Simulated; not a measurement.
# H4Cl4O14Mo2Rb4Li2V2, BLYP: a self-consistent calculation at fixed positions

Program: an electronic-structure code (development build), plane waves with its own PAW datasets. The cell is a stack of two films. It was generated, and needn't be a real material.

## Input

Lengths are in Å, energies in eV and positions fractional. Keys for the starting density, mixing and convergence are left out.

```yaml
crystal:
  lattice:
    - [8.449128, -0.149063, 0.070032]
    - [0.116906, -6.611605, 0.061859]
    - [0.0786, -0.088524, 9.34064]
  atoms:
    - { symbol: H, position: [0.226511, 0.283392, 0.3192] }
    - { symbol: H, position: [0.488152, 0.794407, 0.118538] }
    - { symbol: H, position: [0.989949, 0.296122, 0.317231] }
    - { symbol: H, position: [0.71988, 0.783571, 0.12587] }
    - { symbol: Cl, position: [0.351037, 0.438528, 0.331963] }
    - { symbol: Cl, position: [0.362247, 0.942254, 0.118357] }
    - { symbol: Cl, position: [0.859055, 0.446697, 0.325545] }
    - { symbol: Cl, position: [0.8553, 0.944421, 0.112783] }
    - { symbol: O, position: [0.105866, 0.455093, 0.110986] }
    - { symbol: O, position: [0.605475, 0.957586, 0.335352] }
    - { symbol: O, position: [0.114569, 0.741841, 0.343762] }
    - { symbol: O, position: [0.611321, 0.241276, 0.106503] }
    - { symbol: O, position: [0.107632, 0.163866, 0.338551] }
    - { symbol: O, position: [0.608543, 0.674949, 0.107333] }
    - { symbol: Mo, position: [0.109467, 0.497134, 0.361926] }
    - { symbol: Mo, position: [0.599881, 0.994676, 0.075612] }
    - { symbol: O, position: [0.942727, 0.759207, 0.713946] }
    - { symbol: O, position: [0.451149, 0.084056, 0.600745] }
    - { symbol: O, position: [0.946914, 0.954014, 0.940656] }
    - { symbol: O, position: [0.443967, 0.300462, 0.853952] }
    - { symbol: Rb, position: [0.275617, 0.78994, 0.846866] }
    - { symbol: Rb, position: [0.779412, 0.449575, 0.95367] }
    - { symbol: O, position: [0.641546, 0.83532, 0.828805] }
    - { symbol: O, position: [0.142868, 0.410625, 0.96248] }
    - { symbol: Li, position: [0.054554, 0.737056, 0.560045] }
    - { symbol: Li, position: [0.561384, 0.109553, 0.749772] }
    - { symbol: O, position: [0.801651, 0.159859, 0.732886] }
    - { symbol: O, position: [0.306277, 0.694377, 0.570732] }
    - { symbol: Rb, position: [0.637695, 0.522166, 0.623838] }
    - { symbol: Rb, position: [0.141097, 0.314611, 0.680605] }
    - { symbol: V, position: [0.839044, 0.927596, 0.809438] }
    - { symbol: V, position: [0.337737, 0.906363, 0.501789] }
kpoints:
  mp_grid: { grid: [2, 3, 2], shift: [0.5, 0.5, 0.0] }
magnetization:
  spin_polarized: false
scf:
  occupations: { method: fermi_dirac }
  lower_state_search: "off"
hamiltonian:
  pseudopotentials: { kind: paw }
  xc: blyp
basis:
  ecutwfc: 420
```

## Result

- Free energy: -41665.5271 eV per cell, -1302.0477 eV per atom (its zero depends on the PAW datasets)
- Energy extrapolated to zero smearing: -41665.2189 eV per cell
- Valence electrons: 212
- k-points at the start of the run: 6
- Spin: not polarised

Electrons near each atom are the smooth valence density's integral over a sphere (radii in Å: H 0.66, Cl 1.28, O 0.95, Mo 1.40, Rb 1.40, Li 1.40, V 1.40). The spheres may overlap, only waves up to 11 Å⁻¹ are summed, and the values aren't ionic charges.

| Atom | Electrons |
|---|---|
| H 1 | 0.78 |
| H 2 | 0.88 |
| H 3 | 0.79 |
| H 4 | 0.81 |
| Cl 5 | 6.56 |
| Cl 6 | 6.63 |
| Cl 7 | 6.48 |
| Cl 8 | 6.63 |
| O 9 | 5.56 |
| O 10 | 5.33 |
| O 11 | 5.86 |
| O 12 | 5.76 |
| O 13 | 5.62 |
| O 14 | 5.72 |
| Mo 15 | 14.25 |
| Mo 16 | 13.98 |
| O 17 | 5.79 |
| O 18 | 5.59 |
| O 19 | 5.96 |
| O 20 | 5.39 |
| Rb 21 | 7.50 |
| Rb 22 | 7.54 |
| O 23 | 5.65 |
| O 24 | 5.51 |
| Li 25 | 3.79 |
| Li 26 | 4.31 |
| O 27 | 5.70 |
| O 28 | 5.85 |
| Rb 29 | 7.46 |
| Rb 30 | 7.48 |
| V 31 | 15.55 |
| V 32 | 13.48 |

Long-wave Fourier components of the smooth valence density, as its integral over the cell times exp(-iG·r), in electrons:

| h k l | d, Å | Re | Im |
|---|---|---|---|
| 0 0 1 | 9.338 | 9.98 | 3.48 |
| 1 0 0 | 8.444 | -0.96 | -0.44 |
| 0 1 0 | 6.608 | 14.8 | 12.8 |
| 1 0 1 | 6.314 | -19.4 | 34.8 |
| 1 0 -1 | 6.213 | 8.66 | 36.9 |
| 0 1 1 | 5.441 | 8.43 | 10.1 |
| 0 1 -1 | 5.348 | 19.3 | -18.8 |
| 1 1 0 | 5.295 | -23.5 | 19.3 |
| 1 -1 0 | 5.117 | -24.7 | 19.9 |
| 0 0 2 | 4.669 | -4.48 | 5.41 |
| 1 1 1 | 4.656 | -11.7 | 31.8 |
| 1 1 -1 | 4.558 | 3.55 | -1.64 |
| 1 -1 -1 | 4.496 | 4.91 | -6.84 |
| 1 -1 1 | 4.479 | 22.9 | 29.9 |

This state isn't known to be the ground state.
